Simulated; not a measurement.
# Sr2MoFeO6, PBE +U: a self-consistent calculation at fixed positions

Program: an electronic-structure code (development build), plane waves with its own PAW datasets. The cell is strained, with displaced atoms. It was generated, and needn't be a real material.

## Input

Lengths are in Å, energies in eV and positions fractional. Keys for the starting density, mixing and convergence are left out.

```yaml
crystal:
  lattice:
    - [0.038762, 5.297208, 0.024703]
    - [5.452404, 0.038762, -0.037295]
    - [2.772043, 2.650459, -3.995166]
  atoms:
    - { symbol: Sr, position: [0.744698, 0.237342, 0.49528] }
    - { symbol: Sr, position: [0.239689, 0.760219, 0.493441] }
    - { symbol: Mo, position: [0.497495, 0.496985, 0.011027], spin: 2.0 }
    - { symbol: Fe, position: [0.995647, 0.016506, 0.993152], spin: -4.0 }
    - { symbol: O, position: [0.237527, 0.243274, 0.537576] }
    - { symbol: O, position: [0.770758, 0.776496, 0.457868] }
    - { symbol: O, position: [0.236658, 0.225945, 0.015433] }
    - { symbol: O, position: [0.238326, 0.755373, 0.995133] }
    - { symbol: O, position: [0.763557, 0.743758, 0.004315] }
    - { symbol: O, position: [0.752225, 0.249509, 0.003615] }
kpoints:
  mp_grid: { grid: [4, 4, 5], shift: [0.0, 0.0, 0.5] }
magnetization:
  spin_polarized: true
scf:
  occupations: { method: fermi_dirac }
hamiltonian:
  pseudopotentials: { kind: paw }
  xc: pbe
  hubbard:
    projectors: all-electron-ortho-atomic
    sites:
      - { species: Fe, l: d, u: 5.88, j: 0.54 }
      - { species: Mo, l: d, u: 2.25, j: 0.42 }
basis:
  ecutwfc: 420
```

## Result

- Free energy: -19930.7104 eV per cell, -1993.0710 eV per atom (its zero depends on the PAW datasets)
- Energy extrapolated to zero smearing: -19930.6907 eV per cell
- Valence electrons: 86
- k-points at the start of the run: 42
- Spin: collinear
- Total spin moment of the cell: about 0.0 μB

Electrons near each atom are the smooth valence density's integral over a sphere (radii in Å: Sr 1.40, Mo 1.40, Fe 1.40, O 0.95). The spheres may overlap, only waves up to 11 Å⁻¹ are summed, and the values aren't ionic charges. The spin moments are the program's own, from other spheres that don't overlap.

| Atom | Electrons | Spin moment, μB |
|---|---|---|
| Sr 1 | 8.10 | 0.00 |
| Sr 2 | 8.10 | 0.00 |
| Mo 3 | 13.24 | 0.50 |
| Fe 4 | 17.64 | -0.84 |
| O 5 | 5.75 | 0.00 |
| O 6 | 5.72 | 0.01 |
| O 7 | 5.78 | 0.04 |
| O 8 | 5.74 | -0.01 |
| O 9 | 5.77 | 0.05 |
| O 10 | 5.82 | 0.00 |

Long-wave Fourier components of the smooth valence density, as the integral over the cell of the density times exp(-iG·r), in electrons:

| h k l | d, Å | Re | Im |
|---|---|---|---|
| 0 1 1 | 4.530 | 3.89 | -0.42 |
| 0 1 0 | 4.473 | 5.93 | -1.55 |
| 1 0 0 | 4.431 | 5.84 | 0.19 |
| 1 0 1 | 4.394 | 5.70 | 1.36 |
| 0 0 1 | 3.989 | 20.5 | -1.30 |
| 1 1 1 | 3.827 | 20.1 | -2.75 |
| 1 -1 0 | 3.772 | 20.1 | 0.07 |
| 1 1 2 | 2.765 | 17.7 | 1.38 |
| 1 -1 -1 | 2.763 | 17.6 | 0.64 |
| 1 1 0 | 2.757 | 17.6 | -0.05 |
| 0 2 1 | 2.726 | 17.0 | -3.34 |
| 1 -1 1 | 2.719 | 17.1 | -0.17 |
| 2 0 1 | 2.648 | 16.6 | 1.52 |
| 0 1 2 | 2.403 | 1.10 | 0.65 |

This state isn't known to be the ground state.
